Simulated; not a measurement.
# Pb4Cl8, PBE with spin-orbit coupling: a self-consistent calculation at fixed positions

Program: an electronic-structure code (development build), plane waves with its own PAW datasets. The cell is strained, with displaced atoms. It was generated, and needn't be a real material.

## Input

Lengths are in Å, energies in eV and positions fractional. Keys for the starting density, mixing and convergence are left out.

```yaml
crystal:
  lattice:
    - [8.754455, -0.227714, 0.158465]
    - [-0.191855, 7.697623, -0.234953]
    - [0.079408, -0.139742, 4.641938]
  atoms:
    - { symbol: Pb, position: [0.098035, 0.261663, 0.204514] }
    - { symbol: Pb, position: [0.91419, 0.773428, 0.797142] }
    - { symbol: Pb, position: [0.594107, 0.224633, 0.73202] }
    - { symbol: Pb, position: [0.431735, 0.750415, 0.23889] }
    - { symbol: Cl, position: [0.080912, 0.882858, 0.281562] }
    - { symbol: Cl, position: [0.885686, 0.119623, 0.794693] }
    - { symbol: Cl, position: [0.569048, 0.675695, 0.749707] }
    - { symbol: Cl, position: [0.418496, 0.362979, 0.241097] }
    - { symbol: Cl, position: [0.831792, 0.451678, 0.302695] }
    - { symbol: Cl, position: [0.162166, 0.520553, 0.719678] }
    - { symbol: Cl, position: [0.288003, 0.012441, 0.740661] }
    - { symbol: Cl, position: [0.661032, 0.96129, 0.276753] }
kpoints:
  mp_grid: { grid: [2, 3, 4], shift: [0.5, 0.5, 0.0] }
magnetization:
  noncollinear: true
  spin_orbit: true
scf:
  occupations: { method: fermi_dirac }
hamiltonian:
  pseudopotentials: { kind: paw_fr }
  xc: pbe
basis:
  ecutwfc: 420
```

## Result

- Free energy: -56427.7175 eV per cell, -4702.3098 eV per atom (its zero depends on the PAW datasets)
- Energy extrapolated to zero smearing: -56427.7175 eV per cell
- Valence electrons: 112
- k-points at the start of the run: 12
- Spin: spinor wavefunctions, with every site's spin moment under 0.01 μB

Electrons near each atom are the smooth valence density's integral over a sphere (radii in Å: Pb 1.40, Cl 1.28). The spheres may overlap, only waves up to 11 Å⁻¹ are summed, and the values aren't ionic charges.

| Atom | Electrons |
|---|---|
| Pb 1 | 11.77 |
| Pb 2 | 11.80 |
| Pb 3 | 11.75 |
| Pb 4 | 11.90 |
| Cl 5 | 6.20 |
| Cl 6 | 6.25 |
| Cl 7 | 6.25 |
| Cl 8 | 6.20 |
| Cl 9 | 6.17 |
| Cl 10 | 6.16 |
| Cl 11 | 6.17 |
| Cl 12 | 6.25 |

Long-wave Fourier components of the smooth valence density, as its integral over the cell times exp(-iG·r), in electrons:

| h k l | d, Å | Re | Im |
|---|---|---|---|
| 1 0 0 | 8.742 | -0.17 | 0.86 |
| 0 1 0 | 7.680 | 5.29 | 0.81 |
| 1 -1 0 | 5.916 | 2.34 | 5.17 |
| 1 1 0 | 5.634 | 1.08 | 0.75 |
| 0 0 1 | 4.634 | 2.20 | 0.09 |
| 2 0 0 | 4.371 | 15.8 | -3.33 |
| 1 0 1 | 4.151 | -8.09 | 1.15 |
| 0 1 -1 | 4.076 | 2.93 | -3.98 |
| 1 0 -1 | 4.039 | 16.0 | -2.71 |
| 2 -1 0 | 3.882 | 15.6 | -7.87 |
| 0 1 1 | 3.867 | 0.10 | 4.21 |
| 0 2 0 | 3.840 | -21.2 | 4.92 |
| 1 -1 1 | 3.775 | 23.6 | 1.32 |
| 2 1 0 | 3.721 | -18.0 | 4.40 |

This state isn't known to be the ground state.
